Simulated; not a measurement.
# NAuLa3, a composed functional: a self-consistent calculation at fixed positions

Program: an electronic-structure code (development build), plane waves with its own PAW datasets. The cell is a slab in vacuum. It was generated, and needn't be a real material.

## Input

Lengths are in Å, energies in eV and positions fractional. Keys for the starting density, mixing and convergence are left out.

```yaml
crystal:
  lattice:
    - [5.054096, 0.0, 0.0]
    - [0.094553, -5.133485, 0.0]
    - [0.0, 0.0, 15.239817]
  atoms:
    - { symbol: "N", position: [0.496577, 0.511752, 0.25193] }
    - { symbol: Au, position: [0.003079, 0.00965, 0.087431] }
    - { symbol: La, position: [0.503792, 0.015242, 0.248452] }
    - { symbol: La, position: [0.006704, 0.495582, 0.250673] }
    - { symbol: La, position: [0.50416, 0.501219, 0.080492] }
kpoints:
  mp_grid: { grid: [4, 4, 1], shift: [0.0, 0.5, 0.0] }
magnetization:
  spin_polarized: false
scf:
  occupations: { method: fermi_dirac }
  lower_state_search: "off"
hamiltonian:
  pseudopotentials: { kind: paw }
  xc: { exchange: r2scan, correlation: pbesol }
basis:
  ecutwfc: 500
```

## Result

- Free energy: -32389.3252 eV per cell, -6477.8650 eV per atom (its zero depends on the PAW datasets)
- Energy extrapolated to zero smearing: -32389.2246 eV per cell
- Valence electrons: 57
- k-points at the start of the run: 8
- Spin: not polarised

Electrons near each atom are the smooth valence density's integral over a sphere (radii in Å: N 1.02, Au 1.40, La 1.40). The spheres may overlap, only waves up to 11 Å⁻¹ are summed, and the values aren't ionic charges.

| Atom | Electrons |
|---|---|
| N 1 | 4.80 |
| Au 2 | 17.72 |
| La 3 | 8.21 |
| La 4 | 8.23 |
| La 5 | 8.11 |

Long-wave Fourier components of the smooth valence density, as its integral over the cell times exp(-iG·r), in electrons:

| h k l | d, Å | Re | Im |
|---|---|---|---|
| 0 0 1 | 15.240 | 25.1 | -40.8 |
| 0 0 2 | 7.620 | -10.3 | -23.6 |
| 0 1 0 | 5.133 | 4.42 | -1.50 |
| 0 0 3 | 5.080 | -1.00 | -4.02 |
| 1 0 0 | 5.053 | 4.49 | -0.36 |
| 0 1 1 | 4.865 | 6.53 | -1.11 |
| 0 1 -1 | 4.865 | 8.57 | -0.49 |
| 1 0 1 | 4.796 | 7.10 | -0.47 |
| 1 0 -1 | 4.796 | 7.71 | 0.27 |
| 0 1 2 | 4.258 | 7.10 | -8.01 |
| 0 1 -2 | 4.258 | 8.74 | 8.18 |
| 1 0 2 | 4.211 | 7.79 | -7.61 |
| 1 0 -2 | 4.211 | 8.00 | 7.95 |
| 0 0 4 | 3.810 | 4.70 | -16.6 |

This state isn't known to be the ground state.
